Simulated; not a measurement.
# Bi2PbSe2S2, PBE: a self-consistent calculation at fixed positions

Program: an electronic-structure code (development build), plane waves with its own PAW datasets. The cell is a known structure type with other elements put in, then strained and with its atoms displaced. It was generated, and needn't be a real material.

## Input

Lengths are in Å, energies in eV and positions fractional. Keys for the starting density, mixing and convergence are left out.

```yaml
crystal:
  lattice:
    - [2.254776, 3.664374, -0.143751]
    - [-2.13148, 3.593189, -0.105234]
    - [-0.162607, -2.872684, 13.059328]
  atoms:
    - { symbol: Bi, position: [0.576674, 0.609495, 0.752996] }
    - { symbol: Bi, position: [0.449791, 0.42018, 0.26516] }
    - { symbol: Pb, position: [0.959058, 0.000312, 0.00747] }
    - { symbol: Se, position: [0.871679, 0.861675, 0.61298] }
    - { symbol: Se, position: [0.114793, 0.130376, 0.397299] }
    - { symbol: S, position: [0.281389, 0.294127, 0.87404] }
    - { symbol: S, position: [0.699566, 0.731668, 0.123718] }
kpoints:
  mp_grid: { grid: [5, 5, 2], shift: [0.0, 0.0, 0.0] }
magnetization:
  spin_polarized: false
scf:
  occupations: { method: fermi_dirac }
  lower_state_search: "off"
hamiltonian:
  pseudopotentials: { kind: paw }
  xc: pbe
basis:
  ecutwfc: 420
```

## Result

- Free energy: -49444.0808 eV per cell, -7063.4401 eV per atom (its zero depends on the PAW datasets)
- Energy extrapolated to zero smearing: -49444.0754 eV per cell
- Valence electrons: 88
- k-points at the start of the run: 26
- Spin: not polarised

Electrons near each atom are the smooth valence density's integral over a sphere (radii in Å: Bi 1.40, Pb 1.40, Se 1.40, S 1.32). The spheres may overlap, only waves up to 11 Å⁻¹ are summed, and the values aren't ionic charges.

| Atom | Electrons |
|---|---|
| Bi 1 | 12.58 |
| Bi 2 | 12.58 |
| Pb 3 | 11.88 |
| Se 4 | 14.77 |
| Se 5 | 14.78 |
| S 6 | 5.25 |
| S 7 | 5.24 |

Long-wave Fourier components of the smooth valence density, as its integral over the cell times exp(-iG·r), in electrons:

| h k l | d, Å | Re | Im |
|---|---|---|---|
| 0 0 1 | 12.952 | -3.95 | 0.31 |
| 0 0 2 | 6.476 | -6.99 | 1.31 |
| 0 0 3 | 4.317 | 18.1 | -3.00 |
| 1 0 -1 | 3.770 | 7.36 | 1.93 |
| 1 0 0 | 3.769 | 7.15 | 4.38 |
| 0 1 0 | 3.674 | 8.18 | 1.94 |
| 0 1 -1 | 3.647 | 12.9 | 0.45 |
| 1 1 -1 | 3.628 | 6.05 | 6.11 |
| 1 1 0 | 3.516 | 11.2 | 0.53 |
| 1 0 -2 | 3.487 | 5.25 | 1.80 |
| 1 0 1 | 3.484 | -18.3 | 2.60 |
| 1 1 -2 | 3.472 | -20.8 | 0.24 |
| 0 1 1 | 3.432 | -20.4 | 0.88 |
| 0 1 -2 | 3.367 | 2.10 | 0.40 |

This state isn't known to be the ground state.
